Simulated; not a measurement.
# NaSrZn2Te4, PBE0: a self-consistent calculation at fixed positions

Program: an electronic-structure code (development build), plane waves with its own PAW datasets. The cell is a crystal's, with a point defect. It was generated, and needn't be a real material.

## Input

Lengths are in Å, energies in eV and positions fractional. Keys for the starting density, mixing and convergence are left out.

```yaml
crystal:
  lattice:
    - [-4.128502, 4.130085, 3.605687]
    - [4.136664, -4.134774, 3.620411]
    - [4.115558, 4.12183, -3.61106]
  atoms:
    - { symbol: Na, position: [0.242726, 0.26276, 0.00527] }
    - { symbol: Sr, position: [0.756376, 0.753161, 0.007705] }
    - { symbol: Zn, position: [0.748406, 0.258989, 0.502526] }
    - { symbol: Zn, position: [0.254989, 0.750396, 0.503231] }
    - { symbol: Te, position: [0.690722, 0.185501, 0.863664] }
    - { symbol: Te, position: [0.191573, 0.327063, 0.500412] }
    - { symbol: Te, position: [0.321334, 0.81212, 0.137021] }
    - { symbol: Te, position: [0.809463, 0.666765, 0.483541] }
kpoints:
  mp_grid: { grid: [2, 2, 2], shift: [0, 0, 0] }
magnetization:
  spin_polarized: false
scf:
  occupations: { method: fermi_dirac }
hamiltonian:
  pseudopotentials: { kind: paw }
  xc: pbe0
basis:
  ecutwfc: 420
```

## Result

The hybrid ran on the mesh above. Its free energy and density were then corrected to a 4×4×3 mesh, by adding the change that a PBE run showed between the two meshes.

- Free energy: -39611.5597 eV per cell, -4951.4450 eV per atom (its zero depends on the PAW datasets)
- Valence electrons: 107
- k-points at the start of the run: 8
- Spin: not polarised

Electrons near each atom are the smooth valence density's integral over a sphere (radii in Å: Na 1.40, Sr 1.40, Zn 1.40, Te 1.40). The spheres may overlap, only waves up to 11 Å⁻¹ are summed, and the values aren't ionic charges.

| Atom | Electrons |
|---|---|
| Na 1 | 8.17 |
| Sr 2 | 7.96 |
| Zn 3 | 11.02 |
| Zn 4 | 11.02 |
| Te 5 | 14.09 |
| Te 6 | 14.09 |
| Te 7 | 14.09 |
| Te 8 | 14.11 |

Long-wave Fourier components of the smooth valence density, as its integral over the cell times exp(-iG·r), in electrons:

| h k l | d, Å | Re | Im |
|---|---|---|---|
| 1 -1 0 | 5.844 | -15.6 | 1.31 |
| 0 0 1 | 5.826 | -15.2 | -1.67 |
| 0 1 0 | 5.442 | -3.61 | -0.66 |
| 0 1 -1 | 5.440 | -0.24 | -1.01 |
| 1 0 0 | 5.433 | -0.76 | -0.16 |
| 1 0 -1 | 5.430 | 1.56 | -0.33 |
| 1 -1 -1 | 4.126 | 2.97 | 3.77 |
| 1 -1 1 | 4.126 | 1.52 | 0.55 |
| 1 1 -1 | 3.613 | 12.5 | -0.89 |
| 1 -2 0 | 3.293 | -27.6 | 2.93 |
| 1 -2 1 | 3.293 | 26.1 | 1.28 |
| 2 -1 0 | 3.287 | 30.2 | -2.85 |
| 2 -1 -1 | 3.286 | -27.7 | 0.55 |
| 0 1 1 | 3.285 | 30.0 | -0.90 |

This state isn't known to be the ground state.
